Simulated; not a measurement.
# Sr2ZnN2, r2SCAN: a self-consistent calculation at fixed positions

Program: an electronic-structure code (development build), plane waves with its own PAW datasets. The cell is disordered. It was generated, and needn't be a real material.

## Input

Lengths are in Å, energies in eV and positions fractional. Keys for the starting density, mixing and convergence are left out.

```yaml
crystal:
  lattice:
    - [4.766173, -0.453843, -1.209343]
    - [-0.13152, 5.664595, 0.010389]
    - [-0.168136, -0.292402, 3.755211]
  atoms:
    - { symbol: Sr, position: [0.201899, 0.105665, 0.914435] }
    - { symbol: Sr, position: [0.140872, 0.610248, 0.347884] }
    - { symbol: Zn, position: [0.753842, 0.961747, 0.231337] }
    - { symbol: "N", position: [0.580041, 0.383462, 0.720214] }
    - { symbol: "N", position: [0.573244, 0.931228, 0.658755] }
kpoints:
  mp_grid: { grid: [4, 3, 5], shift: [0.5, 0.5, 0.5] }
magnetization:
  spin_polarized: false
scf:
  occupations: { method: fermi_dirac }
  lower_state_search: "off"
hamiltonian:
  pseudopotentials: { kind: paw }
  xc: r2scan
basis:
  ecutwfc: 500
```

## Result

- Free energy: -11202.2827 eV per cell, -2240.4565 eV per atom (its zero depends on the PAW datasets)
- Energy extrapolated to zero smearing: -11202.2430 eV per cell
- Valence electrons: 42
- k-points at the start of the run: 30
- Spin: not polarised

Electrons near each atom are the smooth valence density's integral over a sphere (radii in Å: Sr 1.40, Zn 1.40, N 1.02). The spheres may overlap, only waves up to 11 Å⁻¹ are summed, and the values aren't ionic charges.

| Atom | Electrons |
|---|---|
| Sr 1 | 8.17 |
| Sr 2 | 8.08 |
| Zn 3 | 11.52 |
| N 4 | 4.37 |
| N 5 | 4.62 |

Long-wave Fourier components of the smooth valence density, as the integral over the cell of the density times exp(-iG·r), in electrons:

| h k l | d, Å | Re | Im |
|---|---|---|---|
| 0 1 0 | 5.593 | 11.3 | 1.45 |
| 1 0 0 | 4.693 | -1.21 | 2.45 |
| 1 -1 0 | 3.876 | 0.64 | 6.09 |
| 0 0 1 | 3.597 | -0.35 | -3.79 |
| 1 1 0 | 3.368 | -3.62 | 9.88 |
| 1 0 -1 | 3.367 | -3.07 | 6.27 |
| 0 1 -1 | 3.192 | -2.08 | -1.51 |
| 1 1 -1 | 2.889 | -13.4 | -6.45 |
| 0 1 1 | 2.882 | 11.3 | -7.44 |
| 1 -1 -1 | 2.881 | -3.85 | -5.04 |
| 0 2 0 | 2.797 | 11.6 | 1.23 |
| 1 -2 0 | 2.568 | 11.4 | 14.3 |
| 1 0 1 | 2.522 | 6.07 | -7.51 |
| 1 -1 1 | 2.445 | 14.7 | -0.29 |

This state isn't known to be the ground state.
